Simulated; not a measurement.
# Fe2Cr2F8, a composed functional: a self-consistent calculation at fixed positions

Program: an electronic-structure code (development build), plane waves with its own PAW datasets. The cell is a known structure type with other elements put in, at an estimated volume. It was generated, and needn't be a real material.

## Input

Lengths are in Å, energies in eV and positions fractional. Keys for the starting density, mixing and convergence are left out.

```yaml
crystal:
  lattice:
    - [5.12364494, 0.0, 0.0]
    - [0.0, 5.75486306, 0.0]
    - [-0.00498773, 0.0, 4.75928284]
  atoms:
    - { symbol: Fe, position: [0.25, 0.6687, 0.5] }
    - { symbol: Fe, position: [0.75, 0.3313, 0.5] }
    - { symbol: Cr, position: [0.25, 0.1824, 0.0] }
    - { symbol: Cr, position: [0.75, 0.8176, 0.0] }
    - { symbol: F, position: [0.919, 0.116, 0.767] }
    - { symbol: F, position: [0.581, 0.116, 0.233] }
    - { symbol: F, position: [0.081, 0.884, 0.233] }
    - { symbol: F, position: [0.419, 0.884, 0.767] }
    - { symbol: F, position: [0.418, 0.384, 0.738] }
    - { symbol: F, position: [0.082, 0.384, 0.262] }
    - { symbol: F, position: [0.582, 0.616, 0.262] }
    - { symbol: F, position: [0.918, 0.616, 0.738] }
kpoints:
  mp_grid: { grid: [4, 3, 4], shift: [0.5, 0.5, 0.5] }
magnetization:
  spin_polarized: false
scf:
  occupations: { method: fermi_dirac }
  lower_state_search: "off"
hamiltonian:
  pseudopotentials: { kind: paw }
  xc: { exchange: b88, correlation: lda }
basis:
  ecutwfc: 420
```

## Result

- Free energy: -22400.6978 eV per cell, -1866.7248 eV per atom (its zero depends on the PAW datasets)
- Energy extrapolated to zero smearing: -22400.3629 eV per cell
- Valence electrons: 116
- k-points at the start of the run: 16
- Spin: not polarised

Electrons near each atom are the smooth valence density's integral over a sphere (radii in Å: Fe 1.40, Cr 1.40, F 0.96). The spheres may overlap, only waves up to 11 Å⁻¹ are summed, and the values aren't ionic charges.

| Atom | Electrons |
|---|---|
| Fe 1 | 15.64 |
| Fe 2 | 15.64 |
| Cr 3 | 13.56 |
| Cr 4 | 13.56 |
| F 5 | 6.75 |
| F 6 | 6.75 |
| F 7 | 6.75 |
| F 8 | 6.75 |
| F 9 | 6.75 |
| F 10 | 6.75 |
| F 11 | 6.75 |
| F 12 | 6.75 |

Long-wave Fourier components of the smooth valence density, as its integral over the cell times exp(-iG·r), in electrons:

| h k l | d, Å | Re | Im |
|---|---|---|---|
| 0 1 0 | 5.755 | -3.89 | 0.00 |
| 0 0 1 | 4.759 | -3.46 | 0.00 |
| 1 1 0 | 3.827 | 2.82 | 0.00 |
| 1 -1 0 | 3.827 | -2.82 | 0.00 |
| 0 1 1 | 3.668 | 24.0 | 0.00 |
| 0 1 -1 | 3.668 | 24.0 | 0.00 |
| 1 1 -1 | 2.983 | -35.5 | 0.00 |
| 1 -1 -1 | 2.983 | 35.5 | 0.00 |
| 1 1 1 | 2.981 | -35.5 | 0.00 |
| 1 -1 1 | 2.981 | 35.5 | 0.00 |
| 0 2 0 | 2.877 | -18.9 | 0.00 |
| 2 0 0 | 2.562 | -16.9 | 0.00 |
| 1 2 0 | 2.509 | -10.8 | 0.00 |
| 1 -2 0 | 2.509 | 10.8 | 0.00 |

This state isn't known to be the ground state.
